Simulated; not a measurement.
# Hg, PBE0: a self-consistent calculation at fixed positions

Program: an electronic-structure code (development build), plane waves with its own PAW datasets. The cell is a known structure type with other elements put in, then strained and with its atoms displaced. It was generated, and needn't be a real material.

## Input

Lengths are in Å, energies in eV and positions fractional. Keys for the starting density, mixing and convergence are left out.

```yaml
crystal:
  lattice:
    - [-0.020523, 2.444046, 2.382958]
    - [2.393265, 0.031828, 2.330607]
    - [2.446069, 2.444499, -0.020976]
  atoms:
    - { symbol: Hg, position: [0.203998, 0.978072, 0.981207] }
kpoints:
  mp_grid: { grid: [4, 4, 4], shift: [0, 0, 0] }
magnetization:
  spin_polarized: false
scf:
  occupations: { method: fermi_dirac }
hamiltonian:
  pseudopotentials: { kind: paw }
  xc: pbe0
basis:
  ecutwfc: 420
```

## Result

The hybrid ran on the mesh above. Its free energy and density were then corrected to a 6×7×6 mesh, by adding the change that a PBE run showed between the two meshes.

- Free energy: -13813.7635 eV per cell, -13813.7635 eV per atom (its zero depends on the PAW datasets)
- Valence electrons: 20
- k-points at the start of the run: 36
- Spin: not polarised

Electrons near each atom are the smooth valence density's integral over a sphere (radii in Å: Hg 1.40). The spheres may overlap, only waves up to 11 Å⁻¹ are summed, and the values aren't ionic charges.

| Atom | Electrons |
|---|---|
| Hg 1 | 18.48 |

Long-wave Fourier components of the smooth valence density, as its integral over the cell times exp(-iG·r), in electrons:

| h k l | d, Å | Re | Im |
|---|---|---|---|
| 1 0 0 | 2.809 | 3.37 | -11.3 |
| 0 0 1 | 2.809 | 11.7 | 1.39 |
| 1 1 1 | 2.776 | 6.07 | -10.0 |
| 0 1 0 | 2.728 | 11.4 | 1.58 |
| 0 1 1 | 2.429 | 9.84 | 2.57 |
| 1 0 1 | 2.428 | 4.03 | -9.34 |
| 1 1 0 | 2.366 | 4.08 | -8.97 |
| 1 1 2 | 1.729 | 3.70 | -4.73 |
| 1 0 -1 | 1.722 | 1.01 | -5.88 |
| 2 1 1 | 1.706 | -3.93 | -4.33 |
| 1 -1 0 | 1.706 | 0.88 | -5.77 |
| 0 1 -1 | 1.683 | 5.69 | 0.11 |
| 1 2 1 | 1.669 | 3.53 | -4.34 |
| 0 1 2 | 1.477 | 3.85 | 1.51 |

This state isn't known to be the ground state.
